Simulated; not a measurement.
# Na2Au2O4, PBE: a self-consistent calculation at fixed positions

Program: an electronic-structure code (development build), plane waves with its own PAW datasets. The cell is strained, with displaced atoms. It was generated, and needn't be a real material.

## Input

Lengths are in Å, energies in eV and positions fractional. Keys for the starting density, mixing and convergence are left out.

```yaml
crystal:
  lattice:
    - [3.873407, 0.011958, -0.021579]
    - [1.919249, -5.706616, -0.040265]
    - [0.031491, -0.029468, -5.736945]
  atoms:
    - { symbol: Na, position: [0.313515, 0.374989, 0.765891] }
    - { symbol: Na, position: [0.667659, 0.630674, 0.257265] }
    - { symbol: Au, position: [0.937911, 0.060695, 0.791422] }
    - { symbol: Au, position: [0.010766, 0.984767, 0.233522] }
    - { symbol: O, position: [0.158537, 0.760673, 0.971265] }
    - { symbol: O, position: [0.909909, 0.209236, 0.512669] }
    - { symbol: O, position: [0.883616, 0.262624, 0.00533] }
    - { symbol: O, position: [0.091845, 0.792766, 0.471369] }
kpoints:
  mp_grid: { grid: [5, 3, 3], shift: [0.0, 0.5, 0.5] }
magnetization:
  spin_polarized: false
scf:
  occupations: { method: fermi_dirac }
  lower_state_search: "off"
hamiltonian:
  pseudopotentials: { kind: paw }
  xc: pbe
basis:
  ecutwfc: 420
```

## Result

- Free energy: -31531.7541 eV per cell, -3941.4693 eV per atom (its zero depends on the PAW datasets)
- Energy extrapolated to zero smearing: -31531.7173 eV per cell
- Valence electrons: 80
- k-points at the start of the run: 23
- Spin: not polarised

Electrons near each atom are the smooth valence density's integral over a sphere (radii in Å: Na 1.40, Au 1.40, O 0.95). The spheres may overlap, only waves up to 11 Å⁻¹ are summed, and the values aren't ionic charges.

| Atom | Electrons |
|---|---|
| Na 1 | 8.38 |
| Na 2 | 8.31 |
| Au 3 | 19.07 |
| Au 4 | 18.75 |
| O 5 | 5.65 |
| O 6 | 5.74 |
| O 7 | 5.91 |
| O 8 | 5.77 |

Long-wave Fourier components of the smooth valence density, as its integral over the cell times exp(-iG·r), in electrons:

| h k l | d, Å | Re | Im |
|---|---|---|---|
| 0 0 1 | 5.737 | 6.32 | -0.24 |
| 0 1 0 | 5.712 | 23.0 | -4.21 |
| 0 1 1 | 4.069 | 19.1 | -3.51 |
| 0 1 -1 | 4.027 | -15.4 | -0.42 |
| 1 0 0 | 3.675 | 34.0 | 2.89 |
| 1 1 0 | 3.661 | 36.4 | -1.29 |
| 1 1 1 | 3.106 | -8.01 | -0.92 |
| 1 0 1 | 3.105 | 9.19 | -1.02 |
| 1 0 -1 | 3.084 | -4.84 | 0.01 |
| 1 1 -1 | 3.067 | 16.2 | 0.24 |
| 0 0 2 | 2.868 | -16.6 | 7.25 |
| 0 2 0 | 2.856 | 2.23 | -4.22 |
| 1 -1 0 | 2.724 | 21.0 | 6.94 |
| 1 2 0 | 2.707 | 22.7 | -0.69 |

This state isn't known to be the ground state.
